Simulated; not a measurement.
# B2Ru3Sm, PBE: a self-consistent calculation at fixed positions

Program: an electronic-structure code (development build), plane waves with its own PAW datasets. The cell matches entry 1510820 of the Crystallography Open Database, at 0.993 times its volume per atom.

## Input

Lengths are in Å, energies in eV and positions fractional. Keys for the starting density, mixing and convergence are left out.

```yaml
crystal:
  lattice:
    - [5.522173, 0.0, 0.0]
    - [-2.761086, 4.782345, 0.0]
    - [0.0, 0.0, 2.989514]
  atoms:
    - { symbol: B, position: [0.3333, 0.6667, 0.0] }
    - { symbol: B, position: [0.6666, 0.3333, 0.0] }
    - { symbol: Ru, position: [0.5, 0.0, 0.5] }
    - { symbol: Ru, position: [0.5, 0.5, 0.5] }
    - { symbol: Ru, position: [0.0, 0.5, 0.5] }
    - { symbol: Sm, position: [0.0, 0.0, 0.0] }
kpoints:
  mp_grid: { grid: [4, 4, 6], shift: [0.0, 0.0, 0.0] }
magnetization:
  spin_polarized: false
scf:
  occupations: { method: fermi_dirac }
  lower_state_search: "off"
hamiltonian:
  pseudopotentials: { kind: paw }
  xc: pbe
basis:
  ecutwfc: 420
```

## Result

- Free energy: -26190.8980 eV per cell, -4365.1497 eV per atom (its zero depends on the PAW datasets)
- Energy extrapolated to zero smearing: -26190.5609 eV per cell
- Valence electrons: 70
- k-points at the start of the run: 28
- Spin: not polarised

Electrons near each atom are the smooth valence density's integral over a sphere (radii in Å: B 1.15, Ru 1.40, Sm 1.40). The spheres may overlap, only waves up to 11 Å⁻¹ are summed, and the values aren't ionic charges.

| Atom | Electrons |
|---|---|
| B 1 | 3.19 |
| B 2 | 3.19 |
| Ru 3 | 15.51 |
| Ru 4 | 15.51 |
| Ru 5 | 15.51 |
| Sm 6 | 13.85 |

Long-wave Fourier components of the smooth valence density, as its integral over the cell times exp(-iG·r), in electrons:

| h k l | d, Å | Re | Im |
|---|---|---|---|
| 0 1 0 | 4.782 | -3.00 | 0.00 |
| 1 0 0 | 4.782 | -3.01 | 0.00 |
| 1 -1 0 | 4.782 | -3.01 | 0.00 |
| 0 0 1 | 2.990 | -17.4 | 0.00 |
| 1 1 0 | 2.761 | 1.25 | 0.00 |
| 1 -2 0 | 2.761 | 1.25 | 0.00 |
| 2 -1 0 | 2.761 | 1.25 | 0.00 |
| 0 1 1 | 2.535 | 14.2 | 0.00 |
| 0 1 -1 | 2.535 | 14.2 | 0.00 |
| 1 0 1 | 2.535 | 14.2 | 0.00 |
| 1 0 -1 | 2.535 | 14.2 | 0.00 |
| 1 -1 1 | 2.535 | 14.2 | 0.00 |
| 1 -1 -1 | 2.535 | 14.2 | 0.00 |
| 0 2 0 | 2.391 | 28.2 | 0.00 |

This state isn't known to be the ground state.
